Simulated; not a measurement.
# Cl4Pd, r2SCAN with spin-orbit coupling: a self-consistent calculation at fixed positions

Program: an electronic-structure code (development build), plane waves with its own PAW datasets. The cell is a known structure type with other elements put in, then strained and with its atoms displaced. It was generated, and needn't be a real material.

## Input

Lengths are in Å, energies in eV and positions fractional. Keys for the starting density, mixing and convergence are left out.

```yaml
crystal:
  lattice:
    - [3.957122, 4.232625, -0.011741]
    - [4.003337, -4.276636, -0.002566]
    - [0.006423, 0.003923, -3.59115]
  atoms:
    - { symbol: Cl, position: [0.209163, 0.773077, 0.429497] }
    - { symbol: Cl, position: [0.842251, 0.216472, 0.492324] }
    - { symbol: Pd, position: [0.98704, 0.985938, 0.981672], spin: 1, spin_axis: [0.00179, 0.00109, -1.0] }
    - { symbol: Cl, position: [0.278723, 0.344263, 0.002142] }
    - { symbol: Cl, position: [0.73344, 0.686635, 0.970271] }
kpoints:
  mp_grid: { grid: [3, 3, 5], shift: [0.5, 0.0, 0.0] }
magnetization:
  noncollinear: true
  spin_orbit: true
scf:
  occupations: { method: fermi_dirac, width: 0.0759 }
hamiltonian:
  pseudopotentials: { kind: paw_fr }
  xc: r2scan
basis:
  ecutwfc: 500
```

## Result

- Free energy: -11312.4130 eV per cell, -2262.4826 eV per atom (its zero depends on the PAW datasets)
- Energy extrapolated to zero smearing: -11312.3875 eV per cell
- Valence electrons: 46
- k-points at the start of the run: 45
- Spin: spinor wavefunctions
- Total spin moment of the cell: about (0.0, 0.0, 0.0) μB

Electrons near each atom are the smooth valence density's integral over a sphere (radii in Å: Cl 1.28, Pd 1.40). The spheres may overlap, only waves up to 11 Å⁻¹ are summed, and the values aren't ionic charges. The spin moments are the program's own, under a smooth weight round each atom that overlaps its neighbours', so an atom can show some of a neighbour's spin and they needn't add up to the total.

| Atom | Electrons | Spin moment (x, y, z), μB |
|---|---|---|
| Cl 1 | 6.04 | 0.00, 0.00, 0.00 |
| Cl 2 | 6.11 | 0.00, 0.00, -0.01 |
| Pd 3 | 17.15 | 0.00, 0.00, -0.02 |
| Cl 4 | 6.03 | 0.00, 0.00, 0.02 |
| Cl 5 | 6.18 | 0.00, 0.00, 0.00 |

Long-wave Fourier components of the smooth valence density, as its integral over the cell times exp(-iG·r), in electrons:

| h k l | d, Å | Re | Im |
|---|---|---|---|
| 0 1 0 | 5.845 | 12.1 | 1.98 |
| 1 0 0 | 5.781 | 18.5 | 0.55 |
| 1 -1 0 | 4.254 | 15.4 | 1.98 |
| 1 1 0 | 3.980 | 14.6 | 2.24 |
| 0 0 1 | 3.591 | 13.1 | 0.17 |
| 0 1 1 | 3.061 | 7.59 | 2.44 |
| 0 1 -1 | 3.058 | 6.46 | 0.77 |
| 1 0 1 | 3.056 | 5.70 | 1.86 |
| 1 0 -1 | 3.045 | 9.92 | 0.24 |
| 0 2 0 | 2.922 | 1.31 | 2.28 |
| 2 0 0 | 2.891 | 0.72 | 3.62 |
| 1 -1 1 | 2.747 | 20.5 | 2.22 |
| 1 -1 -1 | 2.741 | 20.9 | -3.77 |
| 1 -2 0 | 2.681 | 2.18 | -0.72 |

This state isn't known to be the ground state.
